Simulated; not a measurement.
# ZrCaGe2O7, PBE: a self-consistent calculation at fixed positions

Program: an electronic-structure code (development build), plane waves with its own PAW datasets. The cell is a known structure type with other elements put in, then strained and with its atoms displaced. It was generated, and needn't be a real material.

## Input

Lengths are in Å, energies in eV and positions fractional. Keys for the starting density, mixing and convergence are left out.

```yaml
crystal:
  lattice:
    - [3.560579, 4.466142, 0.042989]
    - [3.512502, -4.428098, 0.029851]
    - [0.931313, -0.001691, -4.552304]
  atoms:
    - { symbol: Zr, position: [0.325576, 0.668359, 0.500293] }
    - { symbol: Ca, position: [0.710297, 0.314979, 0.476675] }
    - { symbol: Ge, position: [0.204801, 0.233172, 0.074271] }
    - { symbol: Ge, position: [0.785985, 0.811913, 0.882551] }
    - { symbol: O, position: [0.947213, 0.058145, 0.013724] }
    - { symbol: O, position: [0.369145, 0.383578, 0.784174] }
    - { symbol: O, position: [0.62146, 0.617893, 0.196577] }
    - { symbol: O, position: [0.377818, 0.032747, 0.257011] }
    - { symbol: O, position: [0.985034, 0.655141, 0.767566] }
    - { symbol: O, position: [0.144472, 0.430736, 0.284412] }
    - { symbol: O, position: [0.580025, 0.882767, 0.742809] }
kpoints:
  mp_grid: { grid: [3, 4, 4], shift: [0.0, 0.5, 0.5] }
magnetization:
  spin_polarized: false
scf:
  occupations: { method: fermi_dirac }
  lower_state_search: "off"
hamiltonian:
  pseudopotentials: { kind: paw }
  xc: pbe
total_charge: -2
basis:
  ecutwfc: 420
```

## Result

- Free energy: -18545.2987 eV per cell, -1685.9362 eV per atom (its zero depends on the PAW datasets)
- Energy extrapolated to zero smearing: -18545.2091 eV per cell
- Valence electrons: 94
- k-points at the start of the run: 24
- Spin: not polarised

Electrons near each atom are the smooth valence density's integral over a sphere (radii in Å: Zr 1.40, Ca 1.40, Ge 1.40, O 0.95). The spheres may overlap, only waves up to 11 Å⁻¹ are summed, and the values aren't ionic charges.

| Atom | Electrons |
|---|---|
| Zr 1 | 10.71 |
| Ca 2 | 8.67 |
| Ge 3 | 16.36 |
| Ge 4 | 16.65 |
| O 5 | 6.02 |
| O 6 | 6.04 |
| O 7 | 5.88 |
| O 8 | 5.74 |
| O 9 | 5.87 |
| O 10 | 6.01 |
| O 11 | 6.07 |

Long-wave Fourier components of the smooth valence density, as its integral over the cell times exp(-iG·r), in electrons:

| h k l | d, Å | Re | Im |
|---|---|---|---|
| 1 0 0 | 5.503 | -2.69 | -3.83 |
| 0 1 0 | 5.444 | -3.51 | 2.91 |
| 0 0 1 | 4.562 | 9.98 | 1.23 |
| 1 -1 0 | 4.447 | 18.2 | 11.2 |
| 1 0 1 | 3.801 | -1.40 | 3.13 |
| 0 1 1 | 3.789 | -3.44 | -0.65 |
| 1 1 0 | 3.472 | -15.8 | 3.39 |
| 1 0 -1 | 3.280 | 24.4 | 0.14 |
| 0 1 -1 | 3.262 | 27.5 | -5.05 |
| 1 -1 -1 | 3.189 | 31.0 | 0.00 |
| 1 -1 1 | 3.180 | 29.2 | 5.16 |
| 1 1 1 | 3.057 | -37.2 | -1.31 |
| 2 0 0 | 2.752 | -14.6 | 0.83 |
| 2 -1 0 | 2.737 | 10.2 | 0.94 |

This state isn't known to be the ground state.
